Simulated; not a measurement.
# Bi4Fe4O12, PBE +U: a self-consistent calculation at fixed positions

Program: an electronic-structure code (development build), plane waves with its own PAW datasets. The cell matches entry 2102915 of the Crystallography Open Database, at 1.029 times its volume per atom.

## Input

Lengths are in Å, energies in eV and positions fractional. Keys for the starting density, mixing and convergence are left out.

```yaml
crystal:
  lattice:
    - [0.0, 3.26493792, 9.38676974]
    - [-2.82751132, -1.63246896, 9.38676974]
    - [2.82751132, -1.63246896, 9.38676974]
  atoms:
    - { symbol: Bi, position: [0.0, 0.0, 0.0] }
    - { symbol: Bi, position: [0.5, 0.5, 0.5] }
    - { symbol: Bi, position: [0.25, 0.25, 0.25] }
    - { symbol: Bi, position: [0.75, 0.75, 0.75] }
    - { symbol: Fe, position: [0.110765, 0.110765, 0.110765] }
    - { symbol: Fe, position: [0.610765, 0.610765, 0.610765] }
    - { symbol: Fe, position: [0.360765, 0.360765, 0.360765] }
    - { symbol: Fe, position: [0.860765, 0.860765, 0.860765] }
    - { symbol: O, position: [0.493795, 0.028395, 0.907595] }
    - { symbol: O, position: [0.993795, 0.528395, 0.407595] }
    - { symbol: O, position: [0.407595, 0.993795, 0.528395] }
    - { symbol: O, position: [0.907595, 0.493795, 0.028395] }
    - { symbol: O, position: [0.028395, 0.907595, 0.493795] }
    - { symbol: O, position: [0.528395, 0.407595, 0.993795] }
    - { symbol: O, position: [0.278395, 0.743795, 0.157595] }
    - { symbol: O, position: [0.778395, 0.243795, 0.657595] }
    - { symbol: O, position: [0.243795, 0.657595, 0.778395] }
    - { symbol: O, position: [0.743795, 0.157595, 0.278395] }
    - { symbol: O, position: [0.157595, 0.278395, 0.743795] }
    - { symbol: O, position: [0.657595, 0.778395, 0.243795] }
kpoints:
  mp_grid: { grid: [4, 4, 4], shift: [0.0, 0.0, 0.0] }
magnetization:
  spin_polarized: true
scf:
  occupations: { method: fermi_dirac, width: 0.0337 }
hamiltonian:
  pseudopotentials: { kind: paw }
  xc: pbe
  hubbard: { projectors: atomic, sites: [{ species: Fe, l: d, u_eff: 2.69 }] }
basis:
  ecutwfc: 420
```

## Result

- Free energy: -74306.5149 eV per cell, -3715.3257 eV per atom (its zero depends on the PAW datasets)
- Energy extrapolated to zero smearing: -74306.5149 eV per cell
- Valence electrons: 196
- k-points at the start of the run: 36 (the crystal's symmetry wasn't imposed)
- Spin: collinear
- Total spin moment of the cell: about 0.0 μB

Electrons near each atom are the smooth valence density's integral over a sphere (radii in Å: Bi 1.40, Fe 1.40, O 0.95). The spheres may overlap, only waves up to 11 Å⁻¹ are summed, and the values aren't ionic charges. The spin moments are the program's own, from other spheres that don't overlap.

| Atom | Electrons | Spin moment, μB |
|---|---|---|
| Bi 1 | 12.59 | 0.00 |
| Bi 2 | 12.59 | 0.00 |
| Bi 3 | 12.59 | 0.00 |
| Bi 4 | 12.59 | 0.00 |
| Fe 5 | 15.69 | -3.70 |
| Fe 6 | 15.69 | -3.70 |
| Fe 7 | 15.69 | 3.70 |
| Fe 8 | 15.69 | 3.70 |
| O 9 | 5.65 | -0.06 |
| O 10 | 5.65 | -0.06 |
| O 11 | 5.65 | -0.06 |
| O 12 | 5.65 | -0.06 |
| O 13 | 5.65 | -0.06 |
| O 14 | 5.65 | -0.06 |
| O 15 | 5.65 | 0.06 |
| O 16 | 5.65 | 0.06 |
| O 17 | 5.65 | 0.06 |
| O 18 | 5.65 | 0.06 |
| O 19 | 5.65 | 0.06 |
| O 20 | 5.65 | 0.06 |

Long-wave Fourier components of the smooth valence density, as its integral over the cell times exp(-iG·r), in electrons:

| h k l | d, Å | Re | Im |
|---|---|---|---|
| 2 1 1 | 4.020 | -20.3 | -31.3 |
| 1 1 2 | 4.020 | -20.3 | -31.3 |
| 1 2 1 | 4.020 | -20.3 | -31.3 |
| 2 3 3 | 2.858 | 53.5 | 16.3 |
| 3 2 3 | 2.858 | 53.5 | 16.3 |
| 3 3 2 | 2.858 | 53.5 | 16.3 |
| 1 0 -1 | 2.828 | 53.4 | 0.00 |
| 1 -1 0 | 2.828 | 53.4 | 0.00 |
| 0 1 -1 | 2.828 | 53.4 | 0.00 |
| 1 2 3 | 2.422 | 16.7 | -13.6 |
| 1 3 2 | 2.422 | -16.7 | 13.6 |
| 3 1 2 | 2.422 | 16.7 | -13.6 |
| 3 2 1 | 2.422 | -16.7 | 13.6 |
| 2 1 3 | 2.422 | -16.7 | 13.6 |

This state isn't known to be the ground state.
